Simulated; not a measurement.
# SrSe2Ge2, a composed functional: a self-consistent calculation at fixed positions

Program: an electronic-structure code (development build), plane waves with its own PAW datasets. The cell is a known structure type with other elements put in, at an estimated volume. It was generated, and needn't be a real material.

## Input

Lengths are in Å, energies in eV and positions fractional. Keys for the starting density, mixing and convergence are left out.

```yaml
crystal:
  lattice:
    - [2.270064, 3.931863, 0.0]
    - [-2.270064, 3.931863, 0.0]
    - [0.0, 0.0, 7.541492]
  atoms:
    - { symbol: Sr, position: [0.0, 0.0, 0.0] }
    - { symbol: Se, position: [0.3333, 0.3334, 0.6308] }
    - { symbol: Se, position: [0.6667, 0.6666, 0.3692] }
    - { symbol: Ge, position: [0.3333, 0.3334, 0.2508] }
    - { symbol: Ge, position: [0.6667, 0.6666, 0.7492] }
kpoints:
  mp_grid: { grid: [5, 5, 3], shift: [0.0, 0.0, 0.5] }
magnetization:
  spin_polarized: false
scf:
  occupations: { method: fermi_dirac }
  lower_state_search: "off"
hamiltonian:
  pseudopotentials: { kind: paw }
  xc: { exchange: { pbe: 0.85, rpbe: 0.15 }, correlation: pbesol }
basis:
  ecutwfc: 420
```

## Result

- Free energy: -23109.5186 eV per cell, -4621.9037 eV per atom (its zero depends on the PAW datasets)
- Energy extrapolated to zero smearing: -23109.4511 eV per cell
- Valence electrons: 70
- k-points at the start of the run: 24
- Spin: not polarised

Electrons near each atom are the smooth valence density's integral over a sphere (radii in Å: Sr 1.40, Se 1.40, Ge 1.40). The spheres may overlap, only waves up to 11 Å⁻¹ are summed, and the values aren't ionic charges.

| Atom | Electrons |
|---|---|
| Sr 1 | 8.08 |
| Se 2 | 14.87 |
| Se 3 | 14.87 |
| Ge 4 | 12.65 |
| Ge 5 | 12.65 |

Long-wave Fourier components of the smooth valence density, as its integral over the cell times exp(-iG·r), in electrons:

| h k l | d, Å | Re | Im |
|---|---|---|---|
| 0 0 1 | 7.542 | -11.9 | 0.00 |
| 0 1 0 | 3.932 | -17.6 | 0.00 |
| 1 0 0 | 3.932 | -17.6 | 0.00 |
| 1 1 0 | 3.932 | -17.6 | 0.00 |
| 0 0 2 | 3.771 | -17.6 | 0.00 |
| 0 1 1 | 3.486 | 10.5 | 0.00 |
| 0 1 -1 | 3.486 | 16.4 | 0.00 |
| 1 0 1 | 3.486 | 10.5 | 0.00 |
| 1 0 -1 | 3.486 | 16.4 | 0.00 |
| 1 1 1 | 3.486 | 16.4 | 0.00 |
| 1 1 -1 | 3.486 | 10.5 | 0.00 |
| 0 1 2 | 2.721 | -3.53 | 0.00 |
| 0 1 -2 | 2.721 | 31.4 | 0.00 |
| 1 0 2 | 2.721 | -3.55 | 0.00 |

This state isn't known to be the ground state.
